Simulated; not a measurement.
# Bi2Cd2I2Se4, r2SCAN: a self-consistent calculation at fixed positions

Program: an electronic-structure code (development build), plane waves with its own PAW datasets. The cell matches entry 4001496 of the Crystallography Open Database, at 1.015 times its volume per atom.

## Input

Lengths are in Å, energies in eV and positions fractional. Keys for the starting density, mixing and convergence are left out.

```yaml
crystal:
  lattice:
    - [0.0, 4.212866, 0.0]
    - [6.863495, -2.106433, 0.0]
    - [0.157329, 0.0, -10.242531]
  atoms:
    - { symbol: Bi, position: [0.28679, 0.57358, 0.31286] }
    - { symbol: Bi, position: [0.71321, 0.42642, 0.68714] }
    - { symbol: Cd, position: [0.0, 0.0, 0.5] }
    - { symbol: Cd, position: [0.0, 0.0, 0.0] }
    - { symbol: I, position: [0.36088, 0.72176, 0.9234] }
    - { symbol: I, position: [0.63912, 0.27824, 0.0766] }
    - { symbol: Se, position: [0.92128, 0.84256, 0.25835] }
    - { symbol: Se, position: [0.07872, 0.15744, 0.74165] }
    - { symbol: Se, position: [0.35803, 0.71606, 0.55798] }
    - { symbol: Se, position: [0.64197, 0.28394, 0.44202] }
kpoints:
  mp_grid: { grid: [5, 3, 2], shift: [0.5, 0.0, 0.0] }
magnetization:
  spin_polarized: false
scf:
  occupations: { method: methfessel_paxton, width: 0.0733 }
  lower_state_search: "off"
hamiltonian:
  pseudopotentials: { kind: paw }
  xc: r2scan
basis:
  ecutwfc: 500
```

## Result

- Free energy: -78332.8107 eV per cell, -7833.2811 eV per atom (its zero depends on the PAW datasets)
- Energy extrapolated to zero smearing: -78332.8107 eV per cell
- Valence electrons: 168
- k-points at the start of the run: 16
- Spin: not polarised

Electrons near each atom are the smooth valence density's integral over a sphere (radii in Å: Bi 1.40, Cd 1.40, I 1.40, Se 1.40). The spheres may overlap, only waves up to 11 Å⁻¹ are summed, and the values aren't ionic charges.

| Atom | Electrons |
|---|---|
| Bi 1 | 12.63 |
| Bi 2 | 12.63 |
| Cd 3 | 18.59 |
| Cd 4 | 18.56 |
| I 5 | 15.11 |
| I 6 | 15.11 |
| Se 7 | 15.02 |
| Se 8 | 15.02 |
| Se 9 | 15.02 |
| Se 10 | 15.02 |

Long-wave Fourier components of the smooth valence density, as its integral over the cell times exp(-iG·r), in electrons:

| h k l | d, Å | Re | Im |
|---|---|---|---|
| 0 0 1 | 10.242 | -12.5 | 0.00 |
| 0 1 0 | 6.863 | 18.0 | 0.00 |
| 0 1 1 | 5.742 | 19.1 | 0.00 |
| 0 1 -1 | 5.661 | -1.98 | 0.00 |
| 0 0 2 | 5.121 | 27.0 | 0.00 |
| 0 1 2 | 4.135 | 11.4 | 0.00 |
| 0 1 -2 | 4.074 | 36.0 | 0.00 |
| 1 0 0 | 4.027 | 17.2 | 0.00 |
| 1 -1 0 | 4.027 | 17.2 | 0.00 |
| 1 0 1 | 3.754 | 11.3 | 0.00 |
| 1 -1 -1 | 3.754 | 11.3 | 0.00 |
| 1 0 -1 | 3.742 | -8.53 | 0.00 |
| 1 -1 1 | 3.742 | -8.53 | 0.00 |
| 0 2 0 | 3.431 | -12.2 | 0.00 |

This state isn't known to be the ground state.
